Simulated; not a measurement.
# Pd2Br4, PBE: a self-consistent calculation at fixed positions

Program: an electronic-structure code (development build), plane waves with its own PAW datasets. The cell is a known structure type with other elements put in, then strained and with its atoms displaced. It was generated, and needn't be a real material.

## Input

Lengths are in Å, energies in eV and positions fractional. Keys for the starting density, mixing and convergence are left out.

```yaml
crystal:
  lattice:
    - [4.110695, -0.03154, 0.042746]
    - [-0.02765, 3.53648, 0.011588]
    - [0.123412, 0.038163, 11.527843]
  atoms:
    - { symbol: Pd, position: [0.988478, 0.497562, 0.004674] }
    - { symbol: Pd, position: [0.506514, 0.016831, 0.498946] }
    - { symbol: Br, position: [0.190172, 0.001853, 0.134505] }
    - { symbol: Br, position: [0.342892, 0.482983, 0.629861] }
    - { symbol: Br, position: [0.647806, 0.498827, 0.361717] }
    - { symbol: Br, position: [0.822397, 0.000314, 0.872432] }
kpoints:
  mp_grid: { grid: [5, 5, 2], shift: [0.5, 0.0, 0.0] }
magnetization:
  spin_polarized: false
scf:
  occupations: { method: fermi_dirac }
  lower_state_search: "off"
hamiltonian:
  pseudopotentials: { kind: paw }
  xc: pbe
basis:
  ecutwfc: 420
```

## Result

- Free energy: -25080.1704 eV per cell, -4180.0284 eV per atom (its zero depends on the PAW datasets)
- Energy extrapolated to zero smearing: -25080.1640 eV per cell
- Valence electrons: 64
- k-points at the start of the run: 26
- Spin: not polarised

Electrons near each atom are the smooth valence density's integral over a sphere (radii in Å: Pd 1.40, Br 1.40). The spheres may overlap, only waves up to 11 Å⁻¹ are summed, and the values aren't ionic charges.

| Atom | Electrons |
|---|---|
| Pd 1 | 17.30 |
| Pd 2 | 17.40 |
| Br 3 | 6.09 |
| Br 4 | 6.16 |
| Br 5 | 6.13 |
| Br 6 | 6.11 |

Long-wave Fourier components of the smooth valence density, as its integral over the cell times exp(-iG·r), in electrons:

| h k l | d, Å | Re | Im |
|---|---|---|---|
| 0 0 1 | 11.526 | 0.18 | -1.05 |
| 0 0 2 | 5.763 | 29.5 | -0.73 |
| 1 0 0 | 4.110 | -1.46 | 1.28 |
| 1 0 1 | 3.897 | 32.0 | 0.73 |
| 1 0 -1 | 3.845 | 32.7 | 0.61 |
| 0 0 3 | 3.842 | 0.23 | -0.53 |
| 0 1 0 | 3.536 | -0.05 | -2.06 |
| 0 1 1 | 3.387 | -15.7 | 1.72 |
| 1 0 2 | 3.380 | -11.3 | 0.64 |
| 0 1 -1 | 3.374 | -16.1 | 1.07 |
| 1 0 -2 | 3.313 | 11.3 | 2.17 |
| 0 1 2 | 3.023 | -0.13 | -0.51 |
| 0 1 -2 | 3.005 | 0.49 | -2.26 |
| 0 0 4 | 2.881 | 12.2 | -1.12 |

This state isn't known to be the ground state.
